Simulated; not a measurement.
# SrHGePt, PBE: a self-consistent calculation at fixed positions

Program: an electronic-structure code (development build), plane waves with its own PAW datasets. The cell is a known structure type with other elements put in, at an estimated volume. It was generated, and needn't be a real material.

## Input

Lengths are in Å, energies in eV and positions fractional. Keys for the starting density, mixing and convergence are left out.

```yaml
crystal:
  lattice:
    - [4.217382, 0.0, 0.0]
    - [-2.108691, 3.652364, 0.0]
    - [0.0, 0.0, 4.963547]
  atoms:
    - { symbol: Sr, position: [0.0, 0.0, 0.0] }
    - { symbol: H, position: [0.6667, 0.3333, 0.9056] }
    - { symbol: Ge, position: [0.3333, 0.6667, 0.4402] }
    - { symbol: Pt, position: [0.6667, 0.3333, 0.5585] }
kpoints:
  mp_grid: { grid: [5, 5, 4], shift: [0.0, 0.0, 0.0] }
magnetization:
  spin_polarized: false
scf:
  occupations: { method: fermi_dirac }
  lower_state_search: "off"
hamiltonian:
  pseudopotentials: { kind: paw }
  xc: pbe
basis:
  ecutwfc: 420
```

## Result

- Free energy: -20380.4391 eV per cell, -5095.1098 eV per atom (its zero depends on the PAW datasets)
- Energy extrapolated to zero smearing: -20380.3945 eV per cell
- Valence electrons: 43
- k-points at the start of the run: 33
- Spin: not polarised

Electrons near each atom are the smooth valence density's integral over a sphere (radii in Å: Sr 1.40, H 0.66, Ge 1.40, Pt 1.40). The spheres may overlap, only waves up to 11 Å⁻¹ are summed, and the values aren't ionic charges.

| Atom | Electrons |
|---|---|
| Sr 1 | 8.05 |
| H 2 | 0.69 |
| Ge 3 | 13.07 |
| Pt 4 | 17.12 |

Long-wave Fourier components of the smooth valence density, as its integral over the cell times exp(-iG·r), in electrons:

| h k l | d, Å | Re | Im |
|---|---|---|---|
| 0 0 1 | 4.963 | -17.1 | 1.41 |
| 0 1 0 | 3.652 | -6.36 | -2.44 |
| 1 0 0 | 3.652 | -6.36 | 2.44 |
| 1 -1 0 | 3.652 | -6.37 | -2.44 |
| 1 0 1 | 2.942 | 6.92 | -0.73 |
| 1 0 -1 | 2.942 | 20.3 | -0.07 |
| 0 1 1 | 2.942 | 20.3 | 0.07 |
| 0 1 -1 | 2.942 | 6.92 | 0.73 |
| 1 -1 1 | 2.942 | 20.3 | 0.07 |
| 1 -1 -1 | 2.942 | 6.93 | 0.73 |
| 0 0 2 | 2.482 | 16.4 | 0.48 |
| 1 1 0 | 2.109 | 17.5 | 0.00 |
| 2 -1 0 | 2.109 | 17.5 | 0.00 |
| 1 -2 0 | 2.109 | 17.5 | 0.00 |

This state isn't known to be the ground state.
